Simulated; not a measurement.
# SmO6C3H3, PBE: a self-consistent calculation at fixed positions

Program: an electronic-structure code (development build), plane waves with its own PAW datasets. The cell is strained, with displaced atoms. It was generated, and needn't be a real material.

## Input

Lengths are in Å, energies in eV and positions fractional. Keys for the starting density, mixing and convergence are left out.

```yaml
crystal:
  lattice:
    - [5.449254, 3.10851, 1.197005]
    - [-5.446372, 2.969911, 1.500367]
    - [-0.118589, -6.072677, 1.335621]
  atoms:
    - { symbol: Sm, position: [0.827961, 0.843886, 0.841082] }
    - { symbol: O, position: [0.992062, 0.598741, 0.991921] }
    - { symbol: O, position: [0.980586, 0.982355, 0.568218] }
    - { symbol: O, position: [0.575217, 0.971211, 0.971349] }
    - { symbol: O, position: [0.238489, 0.496925, 0.237407] }
    - { symbol: O, position: [0.237201, 0.252302, 0.509827] }
    - { symbol: O, position: [0.51838, 0.252613, 0.255414] }
    - { symbol: C, position: [0.258216, 0.706176, 0.247264] }
    - { symbol: C, position: [0.235773, 0.242034, 0.699341] }
    - { symbol: C, position: [0.689154, 0.225483, 0.21627] }
    - { symbol: H, position: [0.465165, 0.964133, 0.462707] }
    - { symbol: H, position: [0.463367, 0.45602, 0.974994] }
    - { symbol: H, position: [0.989726, 0.468841, 0.488579] }
kpoints:
  mp_grid: { grid: [5, 5, 5], shift: [0.5, 0.5, 0.5] }
magnetization:
  spin_polarized: false
scf:
  occupations: { method: fermi_dirac }
  lower_state_search: "off"
hamiltonian:
  pseudopotentials: { kind: paw }
  xc: pbe
basis:
  ecutwfc: 420
```

## Result

- Free energy: -12446.5541 eV per cell, -957.4272 eV per atom (its zero depends on the PAW datasets)
- Energy extrapolated to zero smearing: -12446.1802 eV per cell
- Valence electrons: 67
- k-points at the start of the run: 63
- Spin: not polarised

Electrons near each atom are the smooth valence density's integral over a sphere (radii in Å: Sm 1.40, O 0.95, C 1.06, H 0.66). The spheres may overlap, only waves up to 11 Å⁻¹ are summed, and the values aren't ionic charges.

| Atom | Electrons |
|---|---|
| Sm 1 | 13.47 |
| O 2 | 5.98 |
| O 3 | 6.13 |
| O 4 | 6.02 |
| O 5 | 5.99 |
| O 6 | 6.08 |
| O 7 | 5.91 |
| C 8 | 5.81 |
| C 9 | 6.37 |
| C 10 | 5.61 |
| H 11 | 1.04 |
| H 12 | 0.99 |
| H 13 | 0.85 |

Long-wave Fourier components of the smooth valence density, as its integral over the cell times exp(-iG·r), in electrons:

| h k l | d, Å | Re | Im |
|---|---|---|---|
| 1 -1 0 | 5.440 | 10.3 | 2.27 |
| 1 0 -1 | 5.362 | 9.32 | 1.30 |
| 0 1 -1 | 5.245 | 10.0 | 0.36 |
| 0 1 0 | 3.762 | 5.47 | 0.00 |
| 0 0 1 | 3.679 | 5.08 | -0.55 |
| 1 0 0 | 3.644 | 4.52 | -0.24 |
| 2 -1 -1 | 3.150 | -6.31 | 3.71 |
| 1 -1 -1 | 3.139 | -9.10 | -16.0 |
| 1 -2 1 | 3.079 | -5.65 | -1.11 |
| 1 1 -2 | 3.037 | -4.43 | -1.19 |
| 1 1 -1 | 3.023 | -10.1 | 17.1 |
| 1 -1 1 | 2.963 | -10.7 | 15.5 |
| 1 -2 0 | 2.736 | 11.9 | 2.09 |
| 2 -2 0 | 2.720 | 16.8 | 2.46 |

This state isn't known to be the ground state.
